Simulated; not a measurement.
# Cd4P6Br2, PBE: a self-consistent calculation at fixed positions

Program: an electronic-structure code (development build), plane waves with its own PAW datasets. The cell is disordered. It was generated, and needn't be a real material.

## Input

Lengths are in Å, energies in eV and positions fractional. Keys for the starting density, mixing and convergence are left out.

```yaml
crystal:
  lattice:
    - [6.086948, 0.914708, 0.731375]
    - [-1.479996, 6.265774, 0.752868]
    - [0.727113, -0.545121, 7.158464]
  atoms:
    - { symbol: Cd, position: [0.72926, 0.699075, 0.843012] }
    - { symbol: Cd, position: [0.352534, 0.349055, 0.545635] }
    - { symbol: Cd, position: [0.158911, 0.073298, 0.250782] }
    - { symbol: Cd, position: [0.069542, 0.39087, 0.945167] }
    - { symbol: P, position: [0.458722, 0.788882, 0.575706] }
    - { symbol: P, position: [0.718564, 0.10846, 0.423479] }
    - { symbol: P, position: [0.069333, 0.703991, 0.505935] }
    - { symbol: P, position: [0.42437, 0.465852, 0.14714] }
    - { symbol: P, position: [0.13534, 0.969521, 0.807031] }
    - { symbol: P, position: [0.542825, 0.863334, 0.199186] }
    - { symbol: Br, position: [0.800169, 0.570453, 0.279623] }
    - { symbol: Br, position: [0.681566, 0.238827, 0.785302] }
kpoints:
  mp_grid: { grid: [3, 3, 3], shift: [0.0, 0.0, 0.0] }
magnetization:
  spin_polarized: false
scf:
  occupations: { method: fermi_dirac }
  lower_state_search: "off"
hamiltonian:
  pseudopotentials: { kind: paw }
  xc: pbe
basis:
  ecutwfc: 420
```

## Result

- Free energy: -43113.2209 eV per cell, -3592.7684 eV per atom (its zero depends on the PAW datasets)
- Energy extrapolated to zero smearing: -43113.1219 eV per cell
- Valence electrons: 124
- k-points at the start of the run: 14
- Spin: not polarised

Electrons near each atom are the smooth valence density's integral over a sphere (radii in Å: Cd 1.40, P 1.39, Br 1.40). The spheres may overlap, only waves up to 11 Å⁻¹ are summed, and the values aren't ionic charges.

| Atom | Electrons |
|---|---|
| Cd 1 | 18.60 |
| Cd 2 | 18.60 |
| Cd 3 | 18.61 |
| Cd 4 | 18.58 |
| P 5 | 4.18 |
| P 6 | 4.13 |
| P 7 | 4.08 |
| P 8 | 4.10 |
| P 9 | 4.01 |
| P 10 | 4.15 |
| Br 11 | 6.05 |
| Br 12 | 6.01 |

Long-wave Fourier components of the smooth valence density, as its integral over the cell times exp(-iG·r), in electrons:

| h k l | d, Å | Re | Im |
|---|---|---|---|
| 0 0 1 | 7.059 | 3.72 | 5.12 |
| 0 1 0 | 6.463 | -13.2 | -12.2 |
| 1 0 0 | 6.051 | 6.57 | -11.2 |
| 1 0 1 | 5.150 | 2.71 | 7.78 |
| 0 1 1 | 4.849 | -14.9 | -12.3 |
| 0 1 -1 | 4.689 | 0.74 | 26.0 |
| 1 -1 0 | 4.588 | 33.2 | -0.08 |
| 1 1 0 | 4.264 | -28.1 | -11.6 |
| 1 0 -1 | 4.186 | 36.7 | 18.5 |
| 1 -1 1 | 4.104 | -15.3 | 9.01 |
| 1 1 1 | 3.956 | -30.2 | -34.6 |
| 1 -1 -1 | 3.633 | 0.31 | 12.7 |
| 0 0 2 | 3.529 | -2.71 | 15.8 |
| 1 1 -1 | 3.405 | -2.55 | -9.45 |

This state isn't known to be the ground state.
